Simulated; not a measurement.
# SiLiGa, r2SCANh: a self-consistent calculation at fixed positions

Program: an electronic-structure code (development build), plane waves with its own PAW datasets. The cell is strained, with displaced atoms. It was generated, and needn't be a real material.

## Input

Lengths are in Å, energies in eV and positions fractional. Keys for the starting density, mixing and convergence are left out.

```yaml
crystal:
  lattice:
    - [-0.025, 3.013624, 2.998994]
    - [3.074064, -0.037061, 3.011055]
    - [3.053729, 3.005349, -0.016726]
  atoms:
    - { symbol: Si, position: [0.448477, 0.559791, 0.511093] }
    - { symbol: Li, position: [0.955451, 0.037896, 0.942496] }
    - { symbol: Ga, position: [0.185851, 0.269382, 0.251728] }
kpoints:
  mp_grid: { grid: [3, 3, 3], shift: [0, 0, 0] }
magnetization:
  spin_polarized: false
scf:
  occupations: { method: gaussian, width: 0.0237 }
hamiltonian:
  pseudopotentials: { kind: paw }
  xc: r2scanh
basis:
  ecutwfc: 500
```

## Result

The hybrid ran on the mesh above. Its free energy and density were then corrected to a 5×5×5 mesh, by adding the change that an r2SCAN run showed between the two meshes.

- Free energy: -4634.1752 eV per cell, -1544.7251 eV per atom (its zero depends on the PAW datasets)
- Valence electrons: 20
- k-points at the start of the run: 14
- Spin: not polarised

Electrons near each atom are the smooth valence density's integral over a sphere (radii in Å: Si 1.40, Li 1.40, Ga 1.40). The spheres may overlap, only waves up to 11 Å⁻¹ are summed, and the values aren't ionic charges.

| Atom | Electrons |
|---|---|
| Si 1 | 3.15 |
| Li 2 | 2.73 |
| Ga 3 | 12.09 |

Long-wave Fourier components of the smooth valence density, as the integral over the cell of the density times exp(-iG·r), in electrons:

| h k l | d, Å | Re | Im |
|---|---|---|---|
| 0 1 0 | 3.536 | -0.77 | -9.70 |
| 1 0 0 | 3.517 | 4.28 | -9.03 |
| 0 0 1 | 3.505 | 0.16 | -9.00 |
| 1 1 1 | 3.479 | -2.29 | 10.4 |
| 0 1 1 | 3.076 | -6.30 | 1.00 |
| 1 0 1 | 3.028 | -5.97 | -2.12 |
| 1 1 0 | 3.013 | -5.89 | -2.50 |
| 1 -1 0 | 2.174 | 7.78 | 4.51 |
| 1 0 -1 | 2.154 | 8.30 | 2.85 |
| 1 2 1 | 2.151 | 8.84 | 1.31 |
| 0 1 -1 | 2.146 | 8.57 | -1.69 |
| 1 1 2 | 2.142 | 8.25 | 2.92 |
| 2 1 1 | 2.126 | 6.94 | 5.53 |
| 0 2 1 | 1.857 | 3.12 | 6.00 |

This state isn't known to be the ground state.
